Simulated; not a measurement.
# O4Ca3Ge, PBE: a self-consistent calculation at fixed positions

Program: an electronic-structure code (development build), plane waves with its own PAW datasets. The cell is disordered. It was generated, and needn't be a real material.

## Input

Lengths are in Å, energies in eV and positions fractional. Keys for the starting density, mixing and convergence are left out.

```yaml
crystal:
  lattice:
    - [5.206949, 0.529635, 0.267156]
    - [0.232759, 4.405097, -0.406122]
    - [0.254466, 0.888383, 4.99402]
  atoms:
    - { symbol: O, position: [0.16378, 0.073671, 0.98289] }
    - { symbol: O, position: [0.12289, 0.530649, 0.273565] }
    - { symbol: O, position: [0.398914, 0.268818, 0.259785] }
    - { symbol: O, position: [0.947162, 0.921326, 0.215551] }
    - { symbol: Ca, position: [0.159759, 0.589352, 0.798654] }
    - { symbol: Ge, position: [0.087309, 0.131212, 0.500848] }
    - { symbol: Ca, position: [0.672317, 0.571813, 0.435921] }
    - { symbol: Ca, position: [0.626614, 0.975645, 0.908487] }
kpoints:
  mp_grid: { grid: [4, 4, 4], shift: [0.0, 0.5, 0.5] }
magnetization:
  spin_polarized: false
scf:
  occupations: { method: fermi_dirac }
  lower_state_search: "off"
hamiltonian:
  pseudopotentials: { kind: paw }
  xc: pbe
basis:
  ecutwfc: 420
```

## Result

- Free energy: -12008.8004 eV per cell, -1501.1001 eV per atom (its zero depends on the PAW datasets)
- Energy extrapolated to zero smearing: -12008.7520 eV per cell
- Valence electrons: 68
- k-points at the start of the run: 32
- Spin: not polarised

Electrons near each atom are the smooth valence density's integral over a sphere (radii in Å: O 0.95, Ca 1.40, Ge 1.40). The spheres may overlap, only waves up to 11 Å⁻¹ are summed, and the values aren't ionic charges.

| Atom | Electrons |
|---|---|
| O 1 | 5.57 |
| O 2 | 5.56 |
| O 3 | 5.57 |
| O 4 | 5.59 |
| Ca 5 | 8.72 |
| Ge 6 | 13.21 |
| Ca 7 | 8.68 |
| Ca 8 | 8.62 |

Long-wave Fourier components of the smooth valence density, as its integral over the cell times exp(-iG·r), in electrons:

| h k l | d, Å | Re | Im |
|---|---|---|---|
| 1 0 0 | 5.154 | 12.8 | -10.3 |
| 0 0 1 | 5.031 | -4.73 | -6.60 |
| 0 1 0 | 4.370 | 5.83 | -4.45 |
| 1 0 1 | 3.808 | -5.09 | -2.33 |
| 1 1 0 | 3.589 | -4.29 | 0.35 |
| 1 0 -1 | 3.423 | -6.40 | 0.72 |
| 0 1 1 | 3.421 | 3.64 | 7.40 |
| 0 1 -1 | 3.190 | 10.9 | 3.16 |
| 1 -1 0 | 3.125 | 12.9 | 2.25 |
| 1 1 1 | 3.123 | -2.68 | 14.3 |
| 1 1 -1 | 2.755 | -6.27 | 14.4 |
| 1 -1 1 | 2.672 | -18.3 | -8.40 |
| 1 -1 -1 | 2.638 | -4.90 | 12.2 |
| 2 0 0 | 2.577 | 1.51 | -22.3 |

This state isn't known to be the ground state.
